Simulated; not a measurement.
# Te2I2, r2SCAN: a self-consistent calculation at fixed positions

Program: an electronic-structure code (development build), plane waves with its own PAW datasets. The cell is a known structure type with other elements put in, at an estimated volume. It was generated, and needn't be a real material.

## Input

Lengths are in Å, energies in eV and positions fractional. Keys for the starting density, mixing and convergence are left out.

```yaml
crystal:
  lattice:
    - [4.619246, 0.0, 0.0]
    - [2.309623, -6.529613, 0.0]
    - [0.0, 0.0, -5.296466]
  atoms:
    - { symbol: Te, position: [0.392, 0.216, 0.75] }
    - { symbol: Te, position: [0.608, 0.784, 0.25] }
    - { symbol: I, position: [0.133, 0.734, 0.75] }
    - { symbol: I, position: [0.867, 0.266, 0.25] }
kpoints:
  mp_grid: { grid: [4, 3, 4], shift: [0.5, 0.0, 0.0] }
magnetization:
  spin_polarized: false
scf:
  occupations: { method: fermi_dirac }
  lower_state_search: "off"
hamiltonian:
  pseudopotentials: { kind: paw }
  xc: r2scan
basis:
  ecutwfc: 500
```

## Result

- Free energy: -29043.5625 eV per cell, -7260.8906 eV per atom (its zero depends on the PAW datasets)
- Energy extrapolated to zero smearing: -29043.4777 eV per cell
- Valence electrons: 66
- k-points at the start of the run: 18
- Spin: not polarised

Electrons near each atom are the smooth valence density's integral over a sphere (radii in Å: Te 1.40, I 1.40). The spheres may overlap, only waves up to 11 Å⁻¹ are summed, and the values aren't ionic charges.

| Atom | Electrons |
|---|---|
| Te 1 | 13.78 |
| Te 2 | 13.78 |
| I 3 | 14.91 |
| I 4 | 14.91 |

Long-wave Fourier components of the smooth valence density, as its integral over the cell times exp(-iG·r), in electrons:

| h k l | d, Å | Re | Im |
|---|---|---|---|
| 0 1 0 | 6.530 | 2.92 | 0.00 |
| 1 0 0 | 4.355 | -1.32 | 0.00 |
| 1 1 0 | 4.355 | -1.32 | 0.00 |
| 0 1 1 | 4.113 | -2.20 | 0.00 |
| 0 1 -1 | 4.113 | 2.20 | 0.00 |
| 1 0 1 | 3.364 | 29.1 | 0.00 |
| 1 0 -1 | 3.364 | -29.1 | 0.00 |
| 1 1 1 | 3.364 | -29.1 | 0.00 |
| 1 1 -1 | 3.364 | 29.1 | 0.00 |
| 0 2 0 | 3.265 | -39.3 | 0.00 |
| 1 2 0 | 3.168 | -8.22 | 0.00 |
| 1 -1 0 | 3.168 | -8.22 | 0.00 |
| 0 2 1 | 2.779 | 10.9 | 0.00 |
| 0 2 -1 | 2.779 | -10.9 | 0.00 |

This state isn't known to be the ground state.
